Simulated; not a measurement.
# Sr2As3Na3, r2SCAN: a self-consistent calculation at fixed positions

Program: an electronic-structure code (development build), plane waves with its own PAW datasets. The cell is a crystal's, with a point defect. It was generated, and needn't be a real material.

## Input

Lengths are in Å, energies in eV and positions fractional. Keys for the starting density, mixing and convergence are left out.

```yaml
crystal:
  lattice:
    - [3.772047, 6.980297, -0.104073]
    - [-4.060807, 7.147013, -0.199638]
    - [0.055967, -0.102691, 4.747379]
  atoms:
    - { symbol: Sr, position: [0.616782, 0.390981, 0.519346] }
    - { symbol: Sr, position: [0.996179, 0.579319, 0.483408] }
    - { symbol: As, position: [0.960156, 0.001787, 0.541364] }
    - { symbol: As, position: [0.314128, 0.339202, 0.993152] }
    - { symbol: As, position: [0.636194, 0.647803, 0.019416] }
    - { symbol: Na, position: [0.224506, 0.755711, 0.975837] }
    - { symbol: Na, position: [0.773, 0.015039, 0.934048] }
    - { symbol: Na, position: [0.977435, 0.266414, 0.023544] }
kpoints:
  mp_grid: { grid: [3, 3, 4], shift: [0.0, 0.0, 0.5] }
magnetization:
  spin_polarized: false
scf:
  occupations: { method: fermi_dirac }
  lower_state_search: "off"
hamiltonian:
  pseudopotentials: { kind: paw }
  xc: r2scan
basis:
  ecutwfc: 500
```

## Result

- Free energy: -26173.4082 eV per cell, -3271.6760 eV per atom (its zero depends on the PAW datasets)
- Energy extrapolated to zero smearing: -26173.2457 eV per cell
- Valence electrons: 92
- k-points at the start of the run: 18
- Spin: not polarised

Electrons near each atom are the smooth valence density's integral over a sphere (radii in Å: Sr 1.40, As 1.40, Na 1.40). The spheres may overlap, only waves up to 11 Å⁻¹ are summed, and the values aren't ionic charges.

| Atom | Electrons |
|---|---|
| Sr 1 | 8.03 |
| Sr 2 | 7.98 |
| As 3 | 14.08 |
| As 4 | 13.87 |
| As 5 | 13.90 |
| Na 6 | 8.29 |
| Na 7 | 8.45 |
| Na 8 | 8.30 |

Long-wave Fourier components of the smooth valence density, as its integral over the cell times exp(-iG·r), in electrons:

| h k l | d, Å | Re | Im |
|---|---|---|---|
| 1 1 0 | 7.054 | 14.1 | 5.27 |
| 0 1 0 | 6.966 | -7.64 | -2.82 |
| 1 0 0 | 6.728 | 11.6 | 7.97 |
| 0 0 1 | 4.743 | 21.5 | 5.55 |
| 1 2 0 | 4.106 | 27.7 | 14.3 |
| 1 1 -1 | 4.016 | -5.75 | -13.0 |
| 0 1 -1 | 3.998 | -9.44 | -6.91 |
| 2 1 0 | 3.960 | 19.5 | 9.26 |
| 1 -1 0 | 3.913 | 21.9 | 9.74 |
| 1 0 -1 | 3.878 | -14.1 | -10.5 |
| 1 0 1 | 3.875 | -16.7 | -6.31 |
| 1 1 1 | 3.861 | -18.0 | -0.67 |
| 0 1 1 | 3.848 | -8.40 | 6.48 |
| 2 2 0 | 3.527 | -1.93 | -1.16 |

This state isn't known to be the ground state.
